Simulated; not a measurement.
# As2Cu2O8, a composed functional: a self-consistent calculation at fixed positions

Program: an electronic-structure code (development build), plane waves with its own PAW datasets. The cell is a known structure type with other elements put in, at an estimated volume. It was generated, and needn't be a real material.

## Input

Lengths are in Å, energies in eV and positions fractional. Keys for the starting density, mixing and convergence are left out.

```yaml
crystal:
  lattice:
    - [-3.35973977, 3.35973977, 3.04017413]
    - [3.35973977, -3.35973977, 3.04017413]
    - [3.35973977, 3.35973977, -3.04017413]
  atoms:
    - { symbol: As, position: [0.375, 0.625, 0.75] }
    - { symbol: As, position: [0.625, 0.375, 0.25] }
    - { symbol: Cu, position: [0.875, 0.125, 0.75] }
    - { symbol: Cu, position: [0.125, 0.875, 0.25] }
    - { symbol: O, position: [0.2611, 0.1953, 0.0658] }
    - { symbol: O, position: [0.1953, 0.6295, 0.9342] }
    - { symbol: O, position: [0.6295, 0.1953, 0.4342] }
    - { symbol: O, position: [0.1953, 0.2611, 0.5658] }
    - { symbol: O, position: [0.7389, 0.8047, 0.9342] }
    - { symbol: O, position: [0.8047, 0.7389, 0.4342] }
    - { symbol: O, position: [0.3705, 0.8047, 0.5658] }
    - { symbol: O, position: [0.8047, 0.3705, 0.0658] }
kpoints:
  mp_grid: { grid: [4, 4, 4], shift: [0.0, 0.0, 0.0] }
magnetization:
  spin_polarized: false
scf:
  occupations: { method: fermi_dirac, width: 0.0205 }
  lower_state_search: "off"
hamiltonian:
  pseudopotentials: { kind: paw }
  xc: { exchange: r2scan, correlation: pbe }
basis:
  ecutwfc: 500
```

## Result

- Free energy: -27524.6607 eV per cell, -2293.7217 eV per atom (its zero depends on the PAW datasets)
- Energy extrapolated to zero smearing: -27524.6500 eV per cell
- Valence electrons: 116
- k-points at the start of the run: 13
- Spin: not polarised

Electrons near each atom are the smooth valence density's integral over a sphere (radii in Å: As 1.40, Cu 1.40, O 0.95). The spheres may overlap, only waves up to 11 Å⁻¹ are summed, and the values aren't ionic charges.

| Atom | Electrons |
|---|---|
| As 1 | 17.42 |
| As 2 | 17.42 |
| Cu 3 | 18.14 |
| Cu 4 | 18.14 |
| O 5 | 5.78 |
| O 6 | 5.78 |
| O 7 | 5.78 |
| O 8 | 5.78 |
| O 9 | 5.78 |
| O 10 | 5.78 |
| O 11 | 5.78 |
| O 12 | 5.78 |

Long-wave Fourier components of the smooth valence density, as its integral over the cell times exp(-iG·r), in electrons:

| h k l | d, Å | Re | Im |
|---|---|---|---|
| 0 1 0 | 4.508 | 5.52 | 0.00 |
| 0 1 -1 | 4.508 | -5.52 | 0.00 |
| 1 0 0 | 4.508 | 5.52 | 0.00 |
| 1 0 -1 | 4.508 | 5.52 | 0.00 |
| 1 -1 1 | 3.360 | -56.8 | 0.00 |
| 1 -1 -1 | 3.360 | 56.8 | 0.00 |
| 0 1 1 | 2.694 | -3.68 | 0.00 |
| 0 1 -2 | 2.694 | 3.68 | 0.00 |
| 1 0 1 | 2.694 | 3.68 | 0.00 |
| 1 0 -2 | 2.694 | 3.68 | 0.00 |
| 1 -2 0 | 2.694 | 3.68 | 0.00 |
| 1 -2 1 | 2.694 | 3.68 | 0.00 |
| 2 -1 0 | 2.694 | 3.68 | 0.00 |
| 2 -1 -1 | 2.694 | -3.68 | 0.00 |

This state isn't known to be the ground state.
